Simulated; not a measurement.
# SbPtYb, r2SCAN: a self-consistent calculation at fixed positions

Program: an electronic-structure code (development build), plane waves with its own PAW datasets. The cell is a known structure type with other elements put in, then strained and with its atoms displaced. It was generated, and needn't be a real material.

## Input

Lengths are in Å, energies in eV and positions fractional. Keys for the starting density, mixing and convergence are left out.

```yaml
crystal:
  lattice:
    - [-0.025516, 3.225073, 3.23331]
    - [3.077411, 0.003894, 3.203901]
    - [3.121311, 3.239563, -0.040006]
  atoms:
    - { symbol: Sb, position: [0.006996, 0.993582, 0.009326] }
    - { symbol: Pt, position: [0.232942, 0.220865, 0.258584] }
    - { symbol: Yb, position: [0.471647, 0.514913, 0.490102] }
kpoints:
  mp_grid: { grid: [5, 5, 5], shift: [0.5, 0.5, 0.5] }
magnetization:
  spin_polarized: false
scf:
  occupations: { method: gaussian, width: 0.0491 }
  lower_state_search: standard
hamiltonian:
  pseudopotentials: { kind: paw }
  xc: r2scan
basis:
  ecutwfc: 500
```

## Result

- Free energy: -32844.6353 eV per cell, -10948.2118 eV per atom (its zero depends on the PAW datasets)
- Energy extrapolated to zero smearing: -32844.6332 eV per cell
- Valence electrons: 57
- k-points at the start of the run: 63
- Spin: not polarised

Electrons near each atom are the smooth valence density's integral over a sphere (radii in Å: Sb 1.40, Pt 1.40, Yb 1.40). The spheres may overlap, only waves up to 11 Å⁻¹ are summed, and the values aren't ionic charges.

| Atom | Electrons |
|---|---|
| Sb 1 | 13.31 |
| Pt 2 | 17.32 |
| Yb 3 | 22.28 |

Long-wave Fourier components of the smooth valence density, as its integral over the cell times exp(-iG·r), in electrons:

| h k l | d, Å | Re | Im |
|---|---|---|---|
| 0 0 1 | 3.724 | -8.68 | -14.7 |
| 1 0 0 | 3.702 | -6.32 | -16.5 |
| 1 1 1 | 3.662 | -10.8 | 9.14 |
| 0 1 0 | 3.655 | -5.53 | -10.4 |
| 1 1 0 | 3.238 | 15.4 | -1.93 |
| 1 0 1 | 3.230 | 14.4 | 2.51 |
| 0 1 1 | 3.111 | 14.7 | -2.15 |
| 0 1 -1 | 2.291 | 27.8 | 0.44 |
| 2 1 1 | 2.283 | 27.0 | 6.27 |
| 1 0 -1 | 2.268 | 27.8 | 2.91 |
| 1 1 2 | 2.248 | 27.2 | 3.37 |
| 1 -1 0 | 2.235 | 26.9 | 2.41 |
| 1 2 1 | 2.220 | 26.6 | 3.65 |
| 1 1 -1 | 1.960 | -3.86 | -5.61 |

This state isn't known to be the ground state.
